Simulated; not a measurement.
# CoF3Pb2, PBE +U: a self-consistent calculation at fixed positions

Program: an electronic-structure code (development build), plane waves with its own PAW datasets. The cell is a known structure type with other elements put in, at an estimated volume. It was generated, and needn't be a real material.

## Input

Lengths are in Å, energies in eV and positions fractional. Keys for the starting density, mixing and convergence are left out.

```yaml
crystal:
  lattice:
    - [2.57983, 2.432691, 0.0]
    - [2.57983, -2.432691, 0.0]
    - [1.63884, 0.0, -11.457748]
  atoms:
    - { symbol: Co, position: [0.702, 0.702, 0.495] }
    - { symbol: F, position: [0.183, 0.183, 0.503] }
    - { symbol: F, position: [0.837, 0.837, 0.323] }
    - { symbol: Pb, position: [0.312, 0.312, 0.273] }
    - { symbol: Pb, position: [0.182, 0.182, 0.719] }
    - { symbol: F, position: [0.718, 0.718, 0.662] }
kpoints:
  mp_grid: { grid: [5, 5, 2], shift: [0.5, 0.5, 0.0] }
magnetization:
  spin_polarized: true
scf:
  occupations: { method: fermi_dirac }
hamiltonian:
  pseudopotentials: { kind: paw }
  xc: pbe
  hubbard:
    projectors: all-electron-ortho-atomic
    sites:
      - { species: Co, l: d, u_eff: 1.66 }
      - { species: F, l: p, u_eff: 0.0 }
    v: [{ species: [Co, F], l: [d, p], v: 0.64, r_cut: 2.336 }]
basis:
  ecutwfc: 420
```

## Result

- Free energy: -31360.6415 eV per cell, -5226.7736 eV per atom (its zero depends on the PAW datasets)
- Energy extrapolated to zero smearing: -31360.5856 eV per cell
- Valence electrons: 66
- k-points at the start of the run: 18
- Spin: collinear
- Total spin moment of the cell: about 1.9 μB

Electrons near each atom are the smooth valence density's integral over a sphere (radii in Å: Co 1.39, F 0.96, Pb 1.40). The spheres may overlap, only waves up to 11 Å⁻¹ are summed, and the values aren't ionic charges. The spin moments are the program's own, from other spheres that don't overlap.

| Atom | Electrons | Spin moment, μB |
|---|---|---|
| Co 1 | 16.27 | 1.83 |
| F 2 | 6.64 | 0.03 |
| F 3 | 6.70 | 0.00 |
| Pb 4 | 11.85 | -0.01 |
| Pb 5 | 11.85 | -0.01 |
| F 6 | 6.71 | 0.00 |

Long-wave Fourier components of the smooth valence density, as its integral over the cell times exp(-iG·r), in electrons:

| h k l | d, Å | Re | Im |
|---|---|---|---|
| 0 0 1 | 11.458 | -34.6 | -0.82 |
| 0 0 2 | 5.729 | -6.33 | -1.01 |
| 0 0 3 | 3.819 | 0.86 | 1.34 |
| 1 0 0 | 3.523 | 0.51 | 2.46 |
| 0 1 0 | 3.523 | 0.51 | 2.46 |
| 1 0 1 | 3.464 | 0.60 | -6.92 |
| 0 1 1 | 3.464 | 0.60 | -6.92 |
| 1 0 -1 | 3.279 | 0.77 | -12.8 |
| 0 1 -1 | 3.279 | 0.77 | -12.8 |
| 1 0 2 | 3.141 | -3.46 | 16.2 |
| 0 1 2 | 3.141 | -3.46 | 16.2 |
| 1 0 -2 | 2.878 | -2.35 | 13.2 |
| 0 1 -2 | 2.878 | -2.35 | 13.2 |
| 0 0 4 | 2.864 | 24.1 | 1.40 |

This state isn't known to be the ground state.
